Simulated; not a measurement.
# SmNi2Sn2, PBE: a self-consistent calculation at fixed positions

Program: an electronic-structure code (development build), plane waves with its own PAW datasets. The cell is strained, with displaced atoms. It was generated, and needn't be a real material.

## Input

Lengths are in Å, energies in eV and positions fractional. Keys for the starting density, mixing and convergence are left out.

```yaml
crystal:
  lattice:
    - [0.003314, 4.247403, -0.027142]
    - [4.247937, 0.003314, 0.007505]
    - [2.117003, 2.156543, -4.85734]
  atoms:
    - { symbol: Sm, position: [0.002162, 0.98987, 0.999121] }
    - { symbol: Ni, position: [0.730344, 0.245198, 0.505251] }
    - { symbol: Ni, position: [0.243551, 0.749413, 0.508056] }
    - { symbol: Sn, position: [0.367502, 0.363606, 0.247414] }
    - { symbol: Sn, position: [0.634158, 0.633661, 0.748973] }
kpoints:
  mp_grid: { grid: [5, 5, 4], shift: [0.0, 0.5, 0.0] }
magnetization:
  spin_polarized: false
scf:
  occupations: { method: fermi_dirac }
  lower_state_search: "off"
hamiltonian:
  pseudopotentials: { kind: paw }
  xc: pbe
basis:
  ecutwfc: 420
```

## Result

- Free energy: -31968.8598 eV per cell, -6393.7720 eV per atom (its zero depends on the PAW datasets)
- Energy extrapolated to zero smearing: -31968.4398 eV per cell
- Valence electrons: 80
- k-points at the start of the run: 51
- Spin: not polarised

Electrons near each atom are the smooth valence density's integral over a sphere (radii in Å: Sm 1.40, Ni 1.38, Sn 1.40). The spheres may overlap, only waves up to 11 Å⁻¹ are summed, and the values aren't ionic charges.

| Atom | Electrons |
|---|---|
| Sm 1 | 13.76 |
| Ni 2 | 17.96 |
| Ni 3 | 17.97 |
| Sn 4 | 12.84 |
| Sn 5 | 12.88 |

Long-wave Fourier components of the smooth valence density, as its integral over the cell times exp(-iG·r), in electrons:

| h k l | d, Å | Re | Im |
|---|---|---|---|
| 0 0 1 | 4.847 | -19.8 | 1.42 |
| 1 0 1 | 3.909 | -2.52 | -0.12 |
| 0 1 0 | 3.896 | -1.96 | 0.58 |
| 0 1 1 | 3.886 | -4.87 | 0.47 |
| 1 0 0 | 3.872 | -3.75 | -0.18 |
| 1 1 1 | 3.006 | -2.40 | -0.85 |
| 1 -1 0 | 3.001 | -2.35 | -2.68 |
| 1 0 2 | 2.588 | 15.2 | 0.14 |
| 0 1 -1 | 2.576 | 17.7 | 0.39 |
| 0 1 2 | 2.567 | 17.2 | 0.78 |
| 1 -1 1 | 2.565 | 32.2 | 0.07 |
| 1 1 2 | 2.562 | 34.0 | 0.88 |
| 1 0 -1 | 2.556 | 18.4 | -0.21 |
| 1 1 0 | 2.547 | 30.4 | 2.82 |

This state isn't known to be the ground state.
